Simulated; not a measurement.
# LuB2Co3, PBE: a self-consistent calculation at fixed positions

Program: an electronic-structure code (development build), plane waves with its own PAW datasets. The cell is strained, with displaced atoms. It was generated, and needn't be a real material.

## Input

Lengths are in Å, energies in eV and positions fractional. Keys for the starting density, mixing and convergence are left out.

```yaml
crystal:
  lattice:
    - [4.920933, -0.009808, 0.025367]
    - [-2.46896, 4.313475, 0.068275]
    - [0.015525, 0.057214, 3.032861]
  atoms:
    - { symbol: Lu, position: [0.992531, 0.980412, 0.992039] }
    - { symbol: B, position: [0.346958, 0.674761, 0.970605] }
    - { symbol: B, position: [0.65099, 0.330392, 0.982558] }
    - { symbol: Co, position: [0.499275, 0.991307, 0.500008], spin: 3, spin_axis: [0.00512, 0.01886, 0.99981] }
    - { symbol: Co, position: [0.512478, 0.489263, 0.509891], spin: -3, spin_axis: [0.00512, 0.01886, 0.99981] }
    - { symbol: Co, position: [0.992567, 0.485481, 0.49106], spin: 3, spin_axis: [0.00512, 0.01886, 0.99981] }
kpoints:
  mp_grid: { grid: [4, 4, 6], shift: [0.5, 0.5, 0.5] }
magnetization:
  noncollinear: true
  spin_orbit: false
scf:
  occupations: { method: cold, width: 0.1481 }
hamiltonian:
  pseudopotentials: { kind: paw }
  xc: pbe
basis:
  ecutwfc: 420
```

## Result

- Free energy: -30425.5463 eV per cell, -5070.9244 eV per atom (its zero depends on the PAW datasets)
- Energy extrapolated to zero smearing: -30425.5451 eV per cell
- Valence electrons: 82
- k-points at the start of the run: 48
- Spin: spinor wavefunctions, with every site's spin moment under 0.01 μB

Electrons near each atom are the smooth valence density's integral over a sphere (radii in Å: Lu 1.40, B 1.15, Co 1.39). The spheres may overlap, only waves up to 11 Å⁻¹ are summed, and the values aren't ionic charges.

| Atom | Electrons |
|---|---|
| Lu 1 | 22.99 |
| B 2 | 3.04 |
| B 3 | 3.16 |
| Co 4 | 17.47 |
| Co 5 | 17.55 |
| Co 6 | 17.34 |

Long-wave Fourier components of the smooth valence density, as its integral over the cell times exp(-iG·r), in electrons:

| h k l | d, Å | Re | Im |
|---|---|---|---|
| 0 1 0 | 4.306 | 3.81 | 1.03 |
| 1 -1 0 | 4.280 | 3.80 | -2.35 |
| 1 0 0 | 4.265 | 3.44 | 2.70 |
| 0 0 1 | 3.031 | -18.0 | 1.41 |
| 0 1 1 | 2.524 | 25.4 | 3.60 |
| 1 0 1 | 2.504 | 25.4 | -1.44 |
| 1 -1 -1 | 2.485 | 25.5 | -2.56 |
| 1 -2 0 | 2.484 | 5.60 | -0.81 |
| 1 1 0 | 2.475 | 5.54 | 0.17 |
| 1 -1 1 | 2.462 | 25.6 | 1.34 |
| 2 -1 0 | 2.460 | 5.86 | 1.61 |
| 1 0 -1 | 2.439 | 25.0 | 0.13 |
| 0 1 -1 | 2.436 | 25.2 | 2.45 |
| 0 2 0 | 2.153 | 42.3 | 7.65 |

This state isn't known to be the ground state.
